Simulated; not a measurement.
# Mg4Ni4Ge4, PBE: a self-consistent calculation at fixed positions

Program: an electronic-structure code (development build), plane waves with its own PAW datasets. The cell is a known structure type with other elements put in, at an estimated volume. It was generated, and needn't be a real material.

## Input

Lengths are in Å, energies in eV and positions fractional. Keys for the starting density, mixing and convergence are left out.

```yaml
crystal:
  lattice:
    - [5.157609, 0.0, 0.0]
    - [0.0, 3.624756, 0.0]
    - [0.0, 0.0, 10.362742]
  atoms:
    - { symbol: Mg, position: [0.11787, 0.25, 0.352] }
    - { symbol: Mg, position: [0.38213, 0.75, 0.852] }
    - { symbol: Mg, position: [0.61787, 0.25, 0.148] }
    - { symbol: Mg, position: [0.88213, 0.75, 0.648] }
    - { symbol: Ni, position: [0.09597, 0.25, 0.04111] }
    - { symbol: Ni, position: [0.40403, 0.75, 0.54111] }
    - { symbol: Ni, position: [0.59597, 0.25, 0.45889] }
    - { symbol: Ni, position: [0.90403, 0.75, 0.95889] }
    - { symbol: Ge, position: [0.36901, 0.25, 0.62128] }
    - { symbol: Ge, position: [0.13099, 0.75, 0.12128] }
    - { symbol: Ge, position: [0.86901, 0.25, 0.87872] }
    - { symbol: Ge, position: [0.63099, 0.75, 0.37872] }
kpoints:
  mp_grid: { grid: [4, 5, 2], shift: [0.0, 0.0, 0.5] }
magnetization:
  spin_polarized: false
scf:
  occupations: { method: fermi_dirac }
  lower_state_search: "off"
hamiltonian:
  pseudopotentials: { kind: paw }
  xc: pbe
basis:
  ecutwfc: 420
```

## Result

- Free energy: -48228.8292 eV per cell, -4019.0691 eV per atom (its zero depends on the PAW datasets)
- Energy extrapolated to zero smearing: -48228.7380 eV per cell
- Valence electrons: 168
- k-points at the start of the run: 9
- Spin: not polarised

Electrons near each atom are the smooth valence density's integral over a sphere (radii in Å: Mg 1.40, Ni 1.38, Ge 1.40). The spheres may overlap, only waves up to 11 Å⁻¹ are summed, and the values aren't ionic charges.

| Atom | Electrons |
|---|---|
| Mg 1 | 8.87 |
| Mg 2 | 8.87 |
| Mg 3 | 8.87 |
| Mg 4 | 8.87 |
| Ni 5 | 19.09 |
| Ni 6 | 19.09 |
| Ni 7 | 19.09 |
| Ni 8 | 19.09 |
| Ge 9 | 14.11 |
| Ge 10 | 14.11 |
| Ge 11 | 14.11 |
| Ge 12 | 14.11 |

Long-wave Fourier components of the smooth valence density, as its integral over the cell times exp(-iG·r), in electrons:

| h k l | d, Å | Re | Im |
|---|---|---|---|
| 0 0 2 | 5.181 | 49.2 | 0.00 |
| 1 0 1 | 4.617 | 59.0 | 0.00 |
| 1 0 -1 | 4.617 | 59.0 | 0.00 |
| 1 0 2 | 3.655 | -28.3 | 0.00 |
| 1 0 -2 | 3.655 | 28.3 | 0.00 |
| 0 1 1 | 3.421 | -10.0 | 0.00 |
| 0 1 -1 | 3.421 | 10.0 | 0.00 |
| 1 0 3 | 2.870 | 33.8 | 0.00 |
| 1 0 -3 | 2.870 | 33.8 | 0.00 |
| 1 1 1 | 2.851 | 1.86 | 0.00 |
| 1 1 -1 | 2.851 | 1.86 | 0.00 |
| 1 -1 1 | 2.851 | -1.86 | 0.00 |
| 1 -1 -1 | 2.851 | -1.86 | 0.00 |
| 0 0 4 | 2.591 | -31.5 | 0.00 |

This state isn't known to be the ground state.
